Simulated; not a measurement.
# Si2Ca2B, revPBE: a self-consistent calculation at fixed positions

Program: an electronic-structure code (development build), plane waves with its own PAW datasets. The cell is a crystal's, with a point defect. It was generated, and needn't be a real material.

## Input

Lengths are in Å, energies in eV and positions fractional. Keys for the starting density, mixing and convergence are left out.

```yaml
crystal:
  lattice:
    - [-4.085516, 0.017246, -0.079188]
    - [0.020245, -4.606689, 0.162972]
    - [0.099192, 2.111702, 5.578257]
  atoms:
    - { symbol: Si, position: [0.758268, 0.074095, 0.13875] }
    - { symbol: Si, position: [0.233628, 0.95931, 0.858578] }
    - { symbol: Ca, position: [0.774641, 0.34034, 0.711057] }
    - { symbol: Ca, position: [0.270729, 0.639656, 0.288567] }
    - { symbol: B, position: [0.817009, 0.888479, 0.7476] }
kpoints:
  mp_grid: { grid: [5, 4, 3], shift: [0.0, 0.5, 0.0] }
magnetization:
  spin_polarized: false
scf:
  occupations: { method: fermi_dirac, width: 0.1319 }
  lower_state_search: "off"
hamiltonian:
  pseudopotentials: { kind: paw }
  xc: revpbe
basis:
  ecutwfc: 420
```

## Result

- Free energy: -5071.7045 eV per cell, -1014.3409 eV per atom (its zero depends on the PAW datasets)
- Energy extrapolated to zero smearing: -5071.6323 eV per cell
- Valence electrons: 31
- k-points at the start of the run: 30
- Spin: not polarised

Electrons near each atom are the smooth valence density's integral over a sphere (radii in Å: Si 1.40, Ca 1.40, B 1.15). The spheres may overlap, only waves up to 11 Å⁻¹ are summed, and the values aren't ionic charges.

| Atom | Electrons |
|---|---|
| Si 1 | 3.25 |
| Si 2 | 3.64 |
| Ca 3 | 8.72 |
| Ca 4 | 8.38 |
| B 5 | 2.99 |

Long-wave Fourier components of the smooth valence density, as its integral over the cell times exp(-iG·r), in electrons:

| h k l | d, Å | Re | Im |
|---|---|---|---|
| 0 0 1 | 5.646 | -0.31 | 2.56 |
| 0 1 0 | 4.365 | -2.71 | 0.40 |
| 0 1 -1 | 4.160 | -4.20 | -2.62 |
| 1 0 0 | 4.083 | 1.39 | 2.06 |
| 1 0 -1 | 3.370 | 11.2 | -2.63 |
| 1 0 1 | 3.250 | -10.8 | 2.32 |
| 0 1 1 | 3.016 | 10.1 | 1.61 |
| 1 -1 0 | 3.014 | -8.20 | 2.36 |
| 1 1 0 | 2.951 | 9.31 | 0.51 |
| 1 1 -1 | 2.926 | -7.91 | 1.04 |
| 1 -1 1 | 2.902 | 8.57 | -0.34 |
| 0 0 2 | 2.823 | -11.3 | -0.17 |
| 0 1 -2 | 2.819 | 8.77 | -0.17 |
| 1 -1 -1 | 2.468 | -3.76 | -0.34 |

This state isn't known to be the ground state.
